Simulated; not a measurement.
# Al3SmBCe2In6, PBE: a self-consistent calculation at fixed positions

Program: an electronic-structure code (development build), plane waves with its own PAW datasets. The cell is a stack of two films. It was generated, and needn't be a real material.

## Input

Lengths are in Å, energies in eV and positions fractional. Keys for the starting density, mixing and convergence are left out.

```yaml
crystal:
  lattice:
    - [4.487187, 0.022016, -0.04128]
    - [0.022016, 4.384268, 0.024285]
    - [-0.135643, 0.079799, 14.44727]
  atoms:
    - { symbol: Al, position: [0.772449, 0.260968, 0.194739] }
    - { symbol: Al, position: [0.348159, 0.753129, 0.205924] }
    - { symbol: Al, position: [0.29008, 0.220921, 0.073864] }
    - { symbol: Sm, position: [0.787864, 0.740822, 0.064483] }
    - { symbol: B, position: [0.265976, 0.270799, 0.190614] }
    - { symbol: Ce, position: [0.904866, 0.8645, 0.352254] }
    - { symbol: Ce, position: [0.988501, 0.871231, 0.713063] }
    - { symbol: In, position: [0.441522, 0.80448, 0.531879] }
    - { symbol: In, position: [0.395653, 0.825845, 0.871199] }
    - { symbol: In, position: [0.444805, 0.312571, 0.348574] }
    - { symbol: In, position: [0.418315, 0.320234, 0.700189] }
    - { symbol: In, position: [0.879809, 0.322113, 0.518802] }
    - { symbol: In, position: [0.903234, 0.338564, 0.866524] }
kpoints:
  mp_grid: { grid: [4, 4, 2], shift: [0.5, 0.0, 0.5] }
magnetization:
  spin_polarized: false
scf:
  occupations: { method: fermi_dirac }
  lower_state_search: "off"
hamiltonian:
  pseudopotentials: { kind: paw }
  xc: pbe
basis:
  ecutwfc: 420
```

## Result

- Free energy: -56745.1073 eV per cell, -4365.0083 eV per atom (its zero depends on the PAW datasets)
- Energy extrapolated to zero smearing: -56744.5110 eV per cell
- Valence electrons: 130
- k-points at the start of the run: 16
- Spin: not polarised

Electrons near each atom are the smooth valence density's integral over a sphere (radii in Å: Al 1.40, Sm 1.40, B 1.15, Ce 1.40, In 1.40). The spheres may overlap, only waves up to 11 Å⁻¹ are summed, and the values aren't ionic charges.

| Atom | Electrons |
|---|---|
| Al 1 | 2.42 |
| Al 2 | 2.34 |
| Al 3 | 2.60 |
| Sm 4 | 13.83 |
| B 5 | 3.09 |
| Ce 6 | 9.49 |
| Ce 7 | 9.49 |
| In 8 | 11.48 |
| In 9 | 11.51 |
| In 10 | 11.72 |
| In 11 | 11.61 |
| In 12 | 11.50 |
| In 13 | 11.49 |

Long-wave Fourier components of the smooth valence density, as its integral over the cell times exp(-iG·r), in electrons:

| h k l | d, Å | Re | Im |
|---|---|---|---|
| 0 0 1 | 14.445 | -8.96 | 10.8 |
| 0 0 2 | 7.222 | 0.64 | 8.70 |
| 0 0 3 | 4.815 | -3.47 | -6.06 |
| 1 0 0 | 4.486 | -4.43 | 7.49 |
| 0 1 0 | 4.384 | -0.33 | 1.81 |
| 1 0 -1 | 4.307 | -0.44 | 4.77 |
| 1 0 1 | 4.262 | 13.3 | 6.59 |
| 0 1 1 | 4.208 | 1.01 | 12.1 |
| 0 1 -1 | 4.182 | -1.80 | 11.8 |
| 1 0 -2 | 3.843 | -0.91 | 14.2 |
| 1 0 2 | 3.780 | 5.38 | 13.2 |
| 0 1 2 | 3.766 | 5.22 | 12.8 |
| 0 1 -2 | 3.729 | -8.58 | 11.4 |
| 0 0 4 | 3.611 | -9.05 | -15.9 |

This state isn't known to be the ground state.
